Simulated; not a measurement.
# O5NdBaCo2, PBE: a self-consistent calculation at fixed positions

Program: an electronic-structure code (development build), plane waves with its own PAW datasets. The cell matches entry 1531212 of the Crystallography Open Database, at 1.005 times its volume per atom.

## Input

Lengths are in Å, energies in eV and positions fractional. Keys for the starting density, mixing and convergence are left out.

```yaml
crystal:
  lattice:
    - [3.967621, 0.0, 0.0]
    - [0.0, 3.937065, 0.0]
    - [0.0, 0.0, 7.54557]
  atoms:
    - { symbol: O, position: [0.0, 0.0, 0.5] }
    - { symbol: O, position: [0.5, 0.0, 0.1971] }
    - { symbol: O, position: [0.5, 0.0, 0.8029] }
    - { symbol: O, position: [0.0, 0.5, 0.1982] }
    - { symbol: O, position: [0.0, 0.5, 0.8018] }
    - { symbol: Nd, position: [0.5, 0.5, 0.0] }
    - { symbol: Ba, position: [0.5, 0.5, 0.5] }
    - { symbol: Co, position: [0.0, 0.0, 0.2456] }
    - { symbol: Co, position: [0.0, 0.0, 0.7544] }
kpoints:
  mp_grid: { grid: [5, 5, 3], shift: [0.5, 0.0, 0.0] }
magnetization:
  spin_polarized: false
scf:
  occupations: { method: fermi_dirac }
  lower_state_search: "off"
hamiltonian:
  pseudopotentials: { kind: paw }
  xc: pbe
basis:
  ecutwfc: 420
```

## Result

- Free energy: -26373.8733 eV per cell, -2930.4304 eV per atom (its zero depends on the PAW datasets)
- Energy extrapolated to zero smearing: -26373.5229 eV per cell
- Valence electrons: 88
- k-points at the start of the run: 18
- Spin: not polarised

Electrons near each atom are the smooth valence density's integral over a sphere (radii in Å: O 0.95, Nd 1.40, Ba 1.40, Co 1.39). The spheres may overlap, only waves up to 11 Å⁻¹ are summed, and the values aren't ionic charges.

| Atom | Electrons |
|---|---|
| O 1 | 5.65 |
| O 2 | 5.63 |
| O 3 | 5.63 |
| O 4 | 5.64 |
| O 5 | 5.64 |
| Nd 6 | 11.48 |
| Ba 7 | 7.38 |
| Co 8 | 17.06 |
| Co 9 | 17.06 |

Long-wave Fourier components of the smooth valence density, as the integral over the cell of the density times exp(-iG·r), in electrons:

| h k l | d, Å | Re | Im |
|---|---|---|---|
| 0 0 1 | 7.546 | 6.45 | 0.00 |
| 1 0 0 | 3.968 | 19.3 | 0.00 |
| 0 1 0 | 3.937 | 19.3 | 0.00 |
| 0 0 2 | 3.773 | -25.1 | 0.00 |
| 1 0 1 | 3.512 | -7.61 | 0.00 |
| 1 0 -1 | 3.512 | -7.61 | 0.00 |
| 0 1 1 | 3.490 | -7.46 | 0.00 |
| 0 1 -1 | 3.490 | -7.46 | 0.00 |
| 1 1 0 | 2.795 | 20.2 | 0.00 |
| 1 -1 0 | 2.795 | 20.2 | 0.00 |
| 1 0 2 | 2.734 | -28.2 | 0.00 |
| 1 0 -2 | 2.734 | -28.2 | 0.00 |
| 0 1 2 | 2.724 | -28.0 | 0.00 |
| 0 1 -2 | 2.724 | -28.0 | 0.00 |

This state isn't known to be the ground state. Spin polarisation was switched off, and a magnetic state may lie much lower.
